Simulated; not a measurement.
# Lu4H8, r2SCAN: a self-consistent calculation at fixed positions

Program: an electronic-structure code (development build), plane waves with its own PAW datasets. The cell is a slab in vacuum. It was generated, and needn't be a real material.

## Input

Lengths are in Å, energies in eV and positions fractional. Keys for the starting density, mixing and convergence are left out.

```yaml
crystal:
  lattice:
    - [3.727683, 0.0, 0.0]
    - [1.998903, -5.779424, 0.0]
    - [0.0, 0.0, 22.8590871]
  atoms:
    - { symbol: Lu, position: [0.733383, 0.6605, 0.42288475] }
    - { symbol: Lu, position: [0.442592, 0.147787, 0.49631696] }
    - { symbol: Lu, position: [0.27447, 0.705764, 0.57080139] }
    - { symbol: Lu, position: [0.940643, 0.273489, 0.62815663] }
    - { symbol: H, position: [0.583855, 0.942821, 0.41799105] }
    - { symbol: H, position: [0.299812, 0.525713, 0.48157735] }
    - { symbol: H, position: [0.053919, 0.057364, 0.54506964] }
    - { symbol: H, position: [0.843318, 0.652382, 0.60700229] }
    - { symbol: H, position: [0.291452, 0.693174, 0.37184337] }
    - { symbol: H, position: [0.968148, 0.260947, 0.44431428] }
    - { symbol: H, position: [0.691626, 0.785908, 0.51317158] }
    - { symbol: H, position: [0.391916, 0.348388, 0.56571219] }
kpoints:
  mp_grid: { grid: [5, 3, 1], shift: [0.0, 0.0, 0.0] }
magnetization:
  spin_polarized: false
scf:
  occupations: { method: gaussian, width: 0.0199 }
  lower_state_search: "off"
hamiltonian:
  pseudopotentials: { kind: paw }
  xc: r2scan
efield:
  axis: 3
  dipole_correction: true
  amplitude: -0.02
basis:
  ecutwfc: 500
```

## Result

- Free energy: -59104.7344 eV per cell, -4925.3945 eV per atom (its zero depends on the PAW datasets)
- Energy extrapolated to zero smearing: -59104.7336 eV per cell
- Valence electrons: 108
- k-points at the start of the run: 8
- Spin: not polarised

Electrons near each atom are the smooth valence density's integral over a sphere (radii in Å: Lu 1.40, H 0.66). The spheres may overlap, only waves up to 11 Å⁻¹ are summed, and the values aren't ionic charges.

| Atom | Electrons |
|---|---|
| Lu 1 | 22.96 |
| Lu 2 | 22.93 |
| Lu 3 | 22.92 |
| Lu 4 | 22.71 |
| H 5 | 0.82 |
| H 6 | 0.67 |
| H 7 | 0.71 |
| H 8 | 0.71 |
| H 9 | 0.67 |
| H 10 | 0.67 |
| H 11 | 0.70 |
| H 12 | 0.71 |

Long-wave Fourier components of the smooth valence density, as its integral over the cell times exp(-iG·r), in electrons:

| h k l | d, Å | Re | Im |
|---|---|---|---|
| 0 0 1 | 22.859 | -93.3 | 16.1 |
| 0 0 2 | 11.430 | 56.9 | -21.5 |
| 0 0 3 | 7.620 | -16.1 | 13.3 |
| 0 1 0 | 5.779 | -8.15 | 1.56 |
| 0 0 4 | 5.715 | -12.5 | 2.31 |
| 0 1 1 | 5.603 | 20.0 | -3.81 |
| 0 1 -1 | 5.603 | -9.86 | -3.32 |
| 0 1 2 | 5.158 | -16.9 | 6.30 |
| 0 1 -2 | 5.158 | 22.4 | 6.99 |
| 0 1 3 | 4.605 | -1.41 | -2.65 |
| 0 1 -3 | 4.605 | -22.9 | -6.32 |
| 0 0 5 | 4.572 | 21.9 | -14.9 |
| 0 1 4 | 4.064 | 25.8 | -10.5 |
| 0 1 -4 | 4.064 | 13.7 | -3.74 |

This state isn't known to be the ground state.
